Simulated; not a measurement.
# Hg2Ba2Pb2, PBE: a self-consistent calculation at fixed positions

Program: an electronic-structure code (development build), plane waves with its own PAW datasets. The cell is a known structure type with other elements put in, then strained and with its atoms displaced. It was generated, and needn't be a real material.

## Input

Lengths are in Å, energies in eV and positions fractional. Keys for the starting density, mixing and convergence are left out.

```yaml
crystal:
  lattice:
    - [5.001704, 0.005856, -0.006087]
    - [-2.49578, 4.32977, 0.013255]
    - [-0.01217, 0.023575, 9.936208]
  atoms:
    - { symbol: Hg, position: [0.37253, 0.751614, 0.251149] }
    - { symbol: Hg, position: [0.705501, 0.382635, 0.745472] }
    - { symbol: Ba, position: [0.940128, 0.008511, 0.97329] }
    - { symbol: Ba, position: [0.908074, 0.913665, 0.481937] }
    - { symbol: Pb, position: [0.245452, 0.596534, 0.712576] }
    - { symbol: Pb, position: [0.696015, 0.331364, 0.277442] }
kpoints:
  mp_grid: { grid: [4, 4, 2], shift: [0.5, 0.0, 0.0] }
magnetization:
  spin_polarized: false
scf:
  occupations: { method: fermi_dirac }
  lower_state_search: "off"
hamiltonian:
  pseudopotentials: { kind: paw }
  xc: pbe
basis:
  ecutwfc: 420
```

## Result

- Free energy: -63339.5915 eV per cell, -10556.5986 eV per atom (its zero depends on the PAW datasets)
- Energy extrapolated to zero smearing: -63339.5571 eV per cell
- Valence electrons: 88
- k-points at the start of the run: 16
- Spin: not polarised

Electrons near each atom are the smooth valence density's integral over a sphere (radii in Å: Hg 1.40, Ba 1.40, Pb 1.40). The spheres may overlap, only waves up to 11 Å⁻¹ are summed, and the values aren't ionic charges.

| Atom | Electrons |
|---|---|
| Hg 1 | 18.70 |
| Hg 2 | 18.78 |
| Ba 3 | 7.32 |
| Ba 4 | 7.39 |
| Pb 5 | 12.28 |
| Pb 6 | 12.21 |

Long-wave Fourier components of the smooth valence density, as the integral over the cell of the density times exp(-iG·r), in electrons:

| h k l | d, Å | Re | Im |
|---|---|---|---|
| 0 0 1 | 9.936 | -6.09 | 0.28 |
| 0 0 2 | 4.968 | -41.0 | 1.59 |
| 1 0 0 | 4.336 | -8.48 | 8.42 |
| 0 1 0 | 4.333 | -14.4 | 4.69 |
| 1 -1 0 | 4.327 | -20.4 | -0.20 |
| 0 1 1 | 3.978 | 15.6 | -16.5 |
| 1 0 1 | 3.975 | -5.95 | 9.48 |
| 1 -1 -1 | 3.974 | -6.81 | -3.48 |
| 1 0 -1 | 3.974 | 8.13 | -10.6 |
| 0 1 -1 | 3.965 | -8.40 | 11.4 |
| 1 -1 1 | 3.961 | 11.1 | 6.77 |
| 0 0 3 | 3.312 | 10.4 | 1.52 |
| 0 1 2 | 3.273 | 29.8 | 4.16 |
| 1 -1 -2 | 3.270 | 28.4 | 1.69 |

This state isn't known to be the ground state.
